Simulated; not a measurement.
# RhF6O2, a composed functional: a self-consistent calculation at fixed positions

Program: an electronic-structure code (development build), plane waves with its own PAW datasets. The cell matches entry 4343836 of the Crystallography Open Database, at 1.011 times its volume per atom.

## Input

Lengths are in Å, energies in eV and positions fractional. Keys for the starting density, mixing and convergence are left out.

```yaml
crystal:
  lattice:
    - [4.92918753, 0.0, 0.0]
    - [1.05228189, 4.86947691, 0.0]
    - [0.02994563, 0.99429735, 4.88800225]
  atoms:
    - { symbol: Rh, position: [0.0, 0.0, 0.0] }
    - { symbol: F, position: [0.08929, 0.23128, 0.68493] }
    - { symbol: F, position: [0.91071, 0.76872, 0.31507] }
    - { symbol: O, position: [0.5379, 0.57518, 0.55197] }
    - { symbol: O, position: [0.4621, 0.42482, 0.44803] }
    - { symbol: F, position: [0.22848, 0.6859, 0.90448] }
    - { symbol: F, position: [0.77152, 0.3141, 0.09552] }
    - { symbol: F, position: [0.29551, 0.05159, 0.19543] }
    - { symbol: F, position: [0.70449, 0.94841, 0.80457] }
kpoints:
  mp_grid: { grid: [4, 4, 4], shift: [0.5, 0.5, 0.0] }
magnetization:
  spin_polarized: false
scf:
  occupations: { method: fermi_dirac }
  lower_state_search: "off"
hamiltonian:
  pseudopotentials: { kind: paw }
  xc: { exchange: r2scan, correlation: pbe }
basis:
  ecutwfc: 500
```

## Result

- Free energy: -12396.6314 eV per cell, -1377.4035 eV per atom (its zero depends on the PAW datasets)
- Energy extrapolated to zero smearing: -12396.4183 eV per cell
- Valence electrons: 71
- k-points at the start of the run: 32
- Spin: not polarised

Electrons near each atom are the smooth valence density's integral over a sphere (radii in Å: Rh 1.40, F 0.96, O 0.95). The spheres may overlap, only waves up to 11 Å⁻¹ are summed, and the values aren't ionic charges.

| Atom | Electrons |
|---|---|
| Rh 1 | 17.44 |
| F 2 | 6.70 |
| F 3 | 6.70 |
| O 4 | 6.10 |
| O 5 | 6.10 |
| F 6 | 6.70 |
| F 7 | 6.70 |
| F 8 | 6.70 |
| F 9 | 6.70 |

Long-wave Fourier components of the smooth valence density, as its integral over the cell times exp(-iG·r), in electrons:

| h k l | d, Å | Re | Im |
|---|---|---|---|
| 0 0 1 | 4.888 | 13.8 | 0.00 |
| 1 0 0 | 4.815 | 12.6 | 0.00 |
| 0 1 0 | 4.772 | 13.1 | 0.00 |
| 1 1 0 | 3.823 | 17.3 | 0.00 |
| 0 1 1 | 3.816 | 18.9 | 0.00 |
| 1 0 -1 | 3.495 | 14.9 | 0.00 |
| 1 0 1 | 3.369 | 16.5 | 0.00 |
| 1 1 1 | 3.222 | 11.7 | 0.00 |
| 0 1 -1 | 3.118 | 17.3 | 0.00 |
| 1 -1 0 | 3.076 | 15.3 | 0.00 |
| 1 1 -1 | 2.837 | 12.1 | 0.00 |
| 1 -1 -1 | 2.803 | 11.2 | 0.00 |
| 0 0 2 | 2.444 | 3.65 | 0.00 |
| 1 -1 1 | 2.441 | -25.4 | 0.00 |

This state isn't known to be the ground state.
